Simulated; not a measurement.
# TaN, a composed functional: a self-consistent calculation at fixed positions

Program: an electronic-structure code (development build), plane waves with its own PAW datasets. The cell matches entry 2310957 of the Crystallography Open Database, at 1.002 times its volume per atom.

## Input

Lengths are in Å, energies in eV and positions fractional. Keys for the starting density, mixing and convergence are left out.

```yaml
crystal:
  lattice:
    - [0.0, 2.18075835, 2.18075835]
    - [2.18075835, 0.0, 2.18075835]
    - [2.18075835, 2.18075835, 0.0]
  atoms:
    - { symbol: Ta, position: [0.5, 0.5, 0.5] }
    - { symbol: "N", position: [0.0, 0.0, 0.0] }
kpoints:
  mp_grid: { grid: [7, 7, 7], shift: [0.0, 0.0, 0.0] }
magnetization:
  spin_polarized: false
scf:
  occupations: { method: fermi_dirac, width: 0.0152 }
  lower_state_search: "off"
hamiltonian:
  pseudopotentials: { kind: paw }
  xc: { exchange: { rpw86: 0.15, pbe: 0.85 }, correlation: lda }
basis:
  ecutwfc: 420
```

## Result

- Free energy: -10420.2140 eV per cell, -5210.1070 eV per atom (its zero depends on the PAW datasets)
- Energy extrapolated to zero smearing: -10420.2129 eV per cell
- Valence electrons: 18
- k-points at the start of the run: 20
- Spin: not polarised

Electrons near each atom are the smooth valence density's integral over a sphere (radii in Å: Ta 1.40, N 1.02). The spheres may overlap, only waves up to 11 Å⁻¹ are summed, and the values aren't ionic charges.

| Atom | Electrons |
|---|---|
| Ta 1 | 11.71 |
| N 2 | 5.23 |

Long-wave Fourier components of the smooth valence density, as its integral over the cell times exp(-iG·r), in electrons:

| h k l | d, Å | Re | Im |
|---|---|---|---|
| 0 0 1 | 2.518 | -2.29 | 0.00 |
| 0 1 0 | 2.518 | -2.29 | 0.00 |
| 1 0 0 | 2.518 | -2.29 | 0.00 |
| 1 1 1 | 2.518 | -2.29 | 0.00 |
| 0 1 1 | 2.181 | 6.58 | 0.00 |
| 1 0 1 | 2.181 | 6.58 | 0.00 |
| 1 1 0 | 2.181 | 6.58 | 0.00 |
| 0 1 -1 | 1.542 | 2.91 | 0.00 |
| 1 0 -1 | 1.542 | 2.91 | 0.00 |
| 1 1 2 | 1.542 | 2.91 | 0.00 |
| 1 2 1 | 1.542 | 2.91 | 0.00 |
| 1 -1 0 | 1.542 | 2.91 | 0.00 |
| 2 1 1 | 1.542 | 2.91 | 0.00 |
| 0 1 2 | 1.315 | -0.16 | 0.00 |

This state isn't known to be the ground state.
